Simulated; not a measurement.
# Sb3Ti2Cu, PBE: a self-consistent calculation at fixed positions

Program: an electronic-structure code (development build), plane waves with its own PAW datasets. The cell is strained, with displaced atoms. It was generated, and needn't be a real material.

## Input

Lengths are in Å, energies in eV and positions fractional. Keys for the starting density, mixing and convergence are left out.

```yaml
crystal:
  lattice:
    - [4.012753, -0.002261, -0.004355]
    - [-0.002261, 4.016084, -0.004923]
    - [-0.009594, -0.010847, 8.868073]
  atoms:
    - { symbol: Sb, position: [0.008581, 0.490249, 0.380094] }
    - { symbol: Sb, position: [0.508501, 0.001686, 0.612366] }
    - { symbol: Ti, position: [0.999554, 0.509588, 0.727855] }
    - { symbol: Ti, position: [0.491969, 0.98526, 0.270938] }
    - { symbol: Sb, position: [0.500049, 0.500776, 0.000589] }
    - { symbol: Cu, position: [0.997159, 0.998182, 0.002549] }
kpoints:
  mp_grid: { grid: [5, 5, 2], shift: [0.0, 0.5, 0.0] }
magnetization:
  spin_polarized: false
scf:
  occupations: { method: fermi_dirac }
  lower_state_search: "off"
hamiltonian:
  pseudopotentials: { kind: paw }
  xc: pbe
basis:
  ecutwfc: 420
```

## Result

- Free energy: -31078.8646 eV per cell, -5179.8108 eV per atom (its zero depends on the PAW datasets)
- Energy extrapolated to zero smearing: -31078.7737 eV per cell
- Valence electrons: 88
- k-points at the start of the run: 26
- Spin: not polarised

Electrons near each atom are the smooth valence density's integral over a sphere (radii in Å: Sb 1.40, Ti 1.40, Cu 1.40). The spheres may overlap, only waves up to 11 Å⁻¹ are summed, and the values aren't ionic charges.

| Atom | Electrons |
|---|---|
| Sb 1 | 13.06 |
| Sb 2 | 13.04 |
| Ti 3 | 10.54 |
| Ti 4 | 10.56 |
| Sb 5 | 13.00 |
| Cu 6 | 18.24 |

Long-wave Fourier components of the smooth valence density, as its integral over the cell times exp(-iG·r), in electrons:

| h k l | d, Å | Re | Im |
|---|---|---|---|
| 0 0 1 | 8.868 | 8.47 | -0.85 |
| 0 0 2 | 4.434 | 12.8 | -0.63 |
| 0 1 0 | 4.016 | 5.32 | 0.81 |
| 1 0 0 | 4.013 | 5.32 | -0.13 |
| 0 1 -1 | 3.662 | 5.27 | 3.52 |
| 1 0 -1 | 3.659 | 6.91 | -2.21 |
| 0 1 1 | 3.655 | 5.11 | -2.31 |
| 1 0 1 | 3.653 | 4.56 | 2.85 |
| 0 1 -2 | 2.980 | 6.11 | 13.1 |
| 1 0 -2 | 2.978 | 3.84 | -12.5 |
| 0 1 2 | 2.973 | 6.92 | -14.9 |
| 1 0 2 | 2.972 | 5.97 | 13.8 |
| 0 0 3 | 2.956 | 39.0 | -0.01 |
| 1 -1 0 | 2.840 | -7.96 | 1.31 |

This state isn't known to be the ground state.
